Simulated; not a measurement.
# O3PbTi, HSE06: a self-consistent calculation at fixed positions

Program: an electronic-structure code (development build), plane waves with its own PAW datasets. The cell is strained, with displaced atoms. It was generated, and needn't be a real material.

## Input

Lengths are in Å, energies in eV and positions fractional. Keys for the starting density, mixing and convergence are left out.

```yaml
crystal:
  lattice:
    - [3.85599222, 0.00018771, 2.246e-05]
    - [0.00018771, 3.85557863, -4.98e-05]
    - [2.379e-05, -5.275e-05, 4.08375142]
  atoms:
    - { symbol: O, position: [0.50263753, 0.01672974, 0.62485994] }
    - { symbol: O, position: [0.99208781, 0.4795471, 0.60846797] }
    - { symbol: O, position: [0.48647721, 0.52672002, 0.14220451] }
    - { symbol: Pb, position: [0.98710084, 0.99176244, 0.97378541] }
    - { symbol: Ti, position: [0.4937638, 0.5055665, 0.52178622] }
kpoints:
  mp_grid: { grid: [3, 3, 3], shift: [0, 0, 0] }
magnetization:
  spin_polarized: false
scf:
  occupations: { method: fermi_dirac, width: 0.0801 }
hamiltonian:
  pseudopotentials: { kind: paw }
  xc: hse06
basis:
  ecutwfc: 420
```

## Result

The hybrid ran on the mesh above. Its free energy and density were then corrected to a 5×5×5 mesh, by adding the change that a PBE run showed between the two meshes.

- Free energy: -16114.1565 eV per cell, -3222.8313 eV per atom (its zero depends on the PAW datasets)
- Valence electrons: 44
- k-points at the start of the run: 14
- Spin: not polarised

Electrons near each atom are the smooth valence density's integral over a sphere (radii in Å: O 0.95, Pb 1.40, Ti 1.40). The spheres may overlap, only waves up to 11 Å⁻¹ are summed, and the values aren't ionic charges.

| Atom | Electrons |
|---|---|
| O 1 | 5.80 |
| O 2 | 5.79 |
| O 3 | 5.96 |
| Pb 4 | 11.91 |
| Ti 5 | 12.97 |

Long-wave Fourier components of the smooth valence density, as the integral over the cell of the density times exp(-iG·r), in electrons:

| h k l | d, Å | Re | Im |
|---|---|---|---|
| 0 0 1 | 4.084 | -3.71 | 5.61 |
| 1 0 0 | 3.856 | -4.32 | 0.32 |
| 0 1 0 | 3.856 | -4.23 | 0.42 |
| 1 0 1 | 2.804 | 10.1 | 3.56 |
| 1 0 -1 | 2.804 | 11.1 | -2.83 |
| 0 1 -1 | 2.804 | 10.1 | -2.51 |
| 0 1 1 | 2.804 | 12.4 | 5.16 |
| 1 1 0 | 2.727 | 9.12 | 0.33 |
| 1 -1 0 | 2.726 | 8.97 | 1.69 |
| 1 1 -1 | 2.268 | 7.43 | 6.65 |
| 1 1 1 | 2.268 | 6.91 | -5.31 |
| 1 -1 1 | 2.268 | 7.89 | -5.63 |
| 1 -1 -1 | 2.267 | 6.53 | 6.23 |
| 0 0 2 | 2.042 | 8.82 | -9.24 |

This state isn't known to be the ground state.
